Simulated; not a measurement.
# Na4Sn4H8, r2SCAN: a self-consistent calculation at fixed positions

Program: an electronic-structure code (development build), plane waves with its own PAW datasets. The cell is a known structure type with other elements put in, at an estimated volume. It was generated, and needn't be a real material.

## Input

Lengths are in Å, energies in eV and positions fractional. Keys for the starting density, mixing and convergence are left out.

```yaml
crystal:
  lattice:
    - [6.901422, 0.0, 0.0]
    - [0.0, 4.151631, 0.0]
    - [0.0, 0.0, 8.839368]
  atoms:
    - { symbol: Na, position: [0.3828, 0.25, 0.1734] }
    - { symbol: Na, position: [0.1172, 0.75, 0.6734] }
    - { symbol: Na, position: [0.8828, 0.25, 0.3266] }
    - { symbol: Na, position: [0.6172, 0.75, 0.8266] }
    - { symbol: Sn, position: [0.4365, 0.25, 0.5351] }
    - { symbol: Sn, position: [0.0635, 0.75, 0.0351] }
    - { symbol: Sn, position: [0.9365, 0.25, 0.9649] }
    - { symbol: Sn, position: [0.5635, 0.75, 0.4649] }
    - { symbol: H, position: [0.2229, 0.25, 0.4822] }
    - { symbol: H, position: [0.2771, 0.75, 0.9822] }
    - { symbol: H, position: [0.7229, 0.25, 0.0178] }
    - { symbol: H, position: [0.7771, 0.75, 0.5178] }
    - { symbol: H, position: [0.1044, 0.75, 0.2056] }
    - { symbol: H, position: [0.3956, 0.25, 0.7056] }
    - { symbol: H, position: [0.6044, 0.75, 0.2944] }
    - { symbol: H, position: [0.8956, 0.25, 0.7944] }
kpoints:
  mp_grid: { grid: [3, 4, 2], shift: [0.5, 0.5, 0.0] }
magnetization:
  spin_polarized: false
scf:
  occupations: { method: fermi_dirac, width: 0.0139 }
  lower_state_search: "off"
hamiltonian:
  pseudopotentials: { kind: paw }
  xc: r2scan
basis:
  ecutwfc: 500
```

## Result

- Free energy: -30221.0830 eV per cell, -1888.8177 eV per atom (its zero depends on the PAW datasets)
- Energy extrapolated to zero smearing: -30221.0794 eV per cell
- Valence electrons: 100
- k-points at the start of the run: 8
- Spin: not polarised

Electrons near each atom are the smooth valence density's integral over a sphere (radii in Å: Na 1.40, Sn 1.40, H 0.66). The spheres may overlap, only waves up to 11 Å⁻¹ are summed, and the values aren't ionic charges.

| Atom | Electrons |
|---|---|
| Na 1 | 8.24 |
| Na 2 | 8.24 |
| Na 3 | 8.24 |
| Na 4 | 8.24 |
| Sn 5 | 13.27 |
| Sn 6 | 13.27 |
| Sn 7 | 13.27 |
| Sn 8 | 13.27 |
| H 9 | 0.75 |
| H 10 | 0.75 |
| H 11 | 0.75 |
| H 12 | 0.75 |
| H 13 | 0.76 |
| H 14 | 0.76 |
| H 15 | 0.76 |
| H 16 | 0.76 |

Long-wave Fourier components of the smooth valence density, as its integral over the cell times exp(-iG·r), in electrons:

| h k l | d, Å | Re | Im |
|---|---|---|---|
| 1 0 1 | 5.440 | 30.7 | 0.00 |
| 1 0 -1 | 5.440 | 30.7 | 0.00 |
| 0 0 2 | 4.420 | 21.6 | 0.00 |
| 0 1 1 | 3.758 | -14.3 | 0.00 |
| 0 1 -1 | 3.758 | 14.3 | 0.00 |
| 1 0 2 | 3.722 | -22.3 | 0.00 |
| 1 0 -2 | 3.722 | 22.3 | 0.00 |
| 2 0 0 | 3.451 | 26.3 | 0.00 |
| 1 1 1 | 3.300 | 8.28 | 0.00 |
| 1 1 -1 | 3.300 | 8.28 | 0.00 |
| 1 -1 1 | 3.300 | -8.28 | 0.00 |
| 1 -1 -1 | 3.300 | -8.28 | 0.00 |
| 2 0 1 | 3.215 | 15.7 | 0.00 |
| 2 0 -1 | 3.215 | -15.7 | 0.00 |

This state isn't known to be the ground state.
